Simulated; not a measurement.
# Cr2Se2, PBE +U: a self-consistent calculation at fixed positions

Program: an electronic-structure code (development build), plane waves with its own PAW datasets. The cell is a known structure type with other elements put in, at an estimated volume. It was generated, and needn't be a real material.

## Input

Lengths are in Å, energies in eV and positions fractional. Keys for the starting density, mixing and convergence are left out.

```yaml
crystal:
  lattice:
    - [5.48444453, 2.74222227, 2.74222227]
    - [2.74222227, 5.48444453, 2.74222227]
    - [2.74222227, 2.74222227, 5.48444453]
  atoms:
    - { symbol: Cr, position: [0.0, 0.0, 0.0], spin: 4.0 }
    - { symbol: Cr, position: [0.5, 0.5, 0.5], spin: 4.0 }
    - { symbol: Se, position: [0.25, 0.25, 0.25] }
    - { symbol: Se, position: [0.75, 0.75, 0.75] }
kpoints:
  mp_grid: { grid: [5, 5, 5], shift: [0.5, 0.5, 0.5] }
magnetization:
  spin_polarized: true
scf:
  occupations: { method: fermi_dirac }
hamiltonian:
  pseudopotentials: { kind: paw }
  xc: pbe
  hubbard:
    projectors: all-electron-ortho-atomic
    sites: [{ species: Cr, l: d, u_eff: 2.48 }]
basis:
  ecutwfc: 420
```

## Result

- Free energy: -17692.7639 eV per cell, -4423.1910 eV per atom (its zero depends on the PAW datasets)
- Energy extrapolated to zero smearing: -17692.7379 eV per cell
- Valence electrons: 60
- k-points at the start of the run: 19
- Spin: collinear
- Total spin moment of the cell: about 8.0 μB

Electrons near each atom are the smooth valence density's integral over a sphere (radii in Å: Cr 1.40, Se 1.40). The spheres may overlap, only waves up to 11 Å⁻¹ are summed, and the values aren't ionic charges. The spin moments are the program's own, from other spheres that don't overlap.

| Atom | Electrons | Spin moment, μB |
|---|---|---|
| Cr 1 | 12.88 | 3.83 |
| Cr 2 | 12.88 | 3.83 |
| Se 3 | 15.09 | -0.22 |
| Se 4 | 15.09 | -0.22 |

Long-wave Fourier components of the smooth valence density, as the integral over the cell of the density times exp(-iG·r), in electrons:

| h k l | d, Å | Re | Im |
|---|---|---|---|
| 2 2 2 | 3.166 | -3.16 | 0.00 |
| 0 1 1 | 3.166 | -3.16 | 0.00 |
| 1 1 0 | 3.166 | -3.16 | 0.00 |
| 1 0 1 | 3.166 | -3.16 | 0.00 |
| 1 1 2 | 2.742 | 38.1 | 0.00 |
| 2 1 1 | 2.742 | 38.1 | 0.00 |
| 1 2 1 | 2.742 | 38.1 | 0.00 |
| 3 2 3 | 1.939 | 28.1 | 0.00 |
| 2 3 3 | 1.939 | 28.1 | 0.00 |
| 3 3 2 | 1.939 | 28.1 | 0.00 |
| 0 1 -1 | 1.939 | 28.1 | 0.00 |
| 1 0 -1 | 1.939 | 28.1 | 0.00 |
| 1 -1 0 | 1.939 | 28.1 | 0.00 |
| 3 3 4 | 1.654 | -1.94 | 0.00 |

This state isn't known to be the ground state.
